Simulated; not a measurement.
# InCo, HSE06 with spin-orbit coupling: a self-consistent calculation at fixed positions

Program: an electronic-structure code (development build), plane waves with its own PAW datasets. The cell is a known structure type with other elements put in, at an estimated volume. It was generated, and needn't be a real material.

## Input

Lengths are in Å, energies in eV and positions fractional. Keys for the starting density, mixing and convergence are left out.

```yaml
crystal:
  lattice:
    - [0.0, 2.550539, 2.550539]
    - [2.550539, 0.0, 2.550539]
    - [2.550539, 2.550539, 0.0]
  atoms:
    - { symbol: In, position: [0.0, 0.0, 0.0] }
    - { symbol: Co, position: [0.5, 0.5, 0.5], spin: 3, spin_axis: [0.70711, 0.70711, 0.0] }
kpoints:
  mp_grid: { grid: [6, 6, 6], shift: [0, 0, 0] }
magnetization:
  noncollinear: true
  spin_orbit: true
scf:
  occupations: { method: gaussian, width: 0.1724 }
hamiltonian:
  pseudopotentials: { kind: paw_fr }
  xc: hse06
basis:
  ecutwfc: 420
```

## Result

- Free energy: -10722.5820 eV per cell, -5361.2910 eV per atom (its zero depends on the PAW datasets)
- Energy extrapolated to zero smearing: -10722.5769 eV per cell
- Valence electrons: 30
- k-points at the start of the run: 46
- Spin: spinor wavefunctions
- Total spin moment of the cell: about (1.1, 1.1, 0.0) μB

Electrons near each atom are the smooth valence density's integral over a sphere (radii in Å: In 1.40, Co 1.39). The spheres may overlap, only waves up to 11 Å⁻¹ are summed, and the values aren't ionic charges. The spin moments are the program's own, under a smooth weight round each atom that overlaps its neighbours', so an atom can show some of a neighbour's spin and they needn't add up to the total.

| Atom | Electrons | Spin moment (x, y, z), μB |
|---|---|---|
| In 1 | 11.79 | -0.03, -0.03, 0.00 |
| Co 2 | 16.60 | 1.15, 1.15, 0.00 |

Long-wave Fourier components of the smooth valence density, as its integral over the cell times exp(-iG·r), in electrons:

| h k l | d, Å | Re | Im |
|---|---|---|---|
| 0 0 1 | 2.945 | -5.07 | 0.00 |
| 0 1 0 | 2.945 | -5.04 | 0.00 |
| 1 0 0 | 2.945 | -5.04 | 0.00 |
| 1 1 1 | 2.945 | -5.07 | 0.00 |
| 0 1 1 | 2.550 | 17.9 | 0.00 |
| 1 0 1 | 2.550 | 17.9 | 0.00 |
| 1 1 0 | 2.550 | 17.9 | 0.00 |
| 0 1 -1 | 1.804 | 12.8 | 0.00 |
| 1 0 -1 | 1.804 | 12.8 | 0.00 |
| 1 1 2 | 1.804 | 12.9 | 0.00 |
| 1 -1 0 | 1.804 | 12.7 | 0.00 |
| 1 2 1 | 1.804 | 12.8 | 0.00 |
| 2 1 1 | 1.804 | 12.8 | 0.00 |
| 0 1 2 | 1.538 | -4.41 | 0.00 |

This state isn't known to be the ground state.
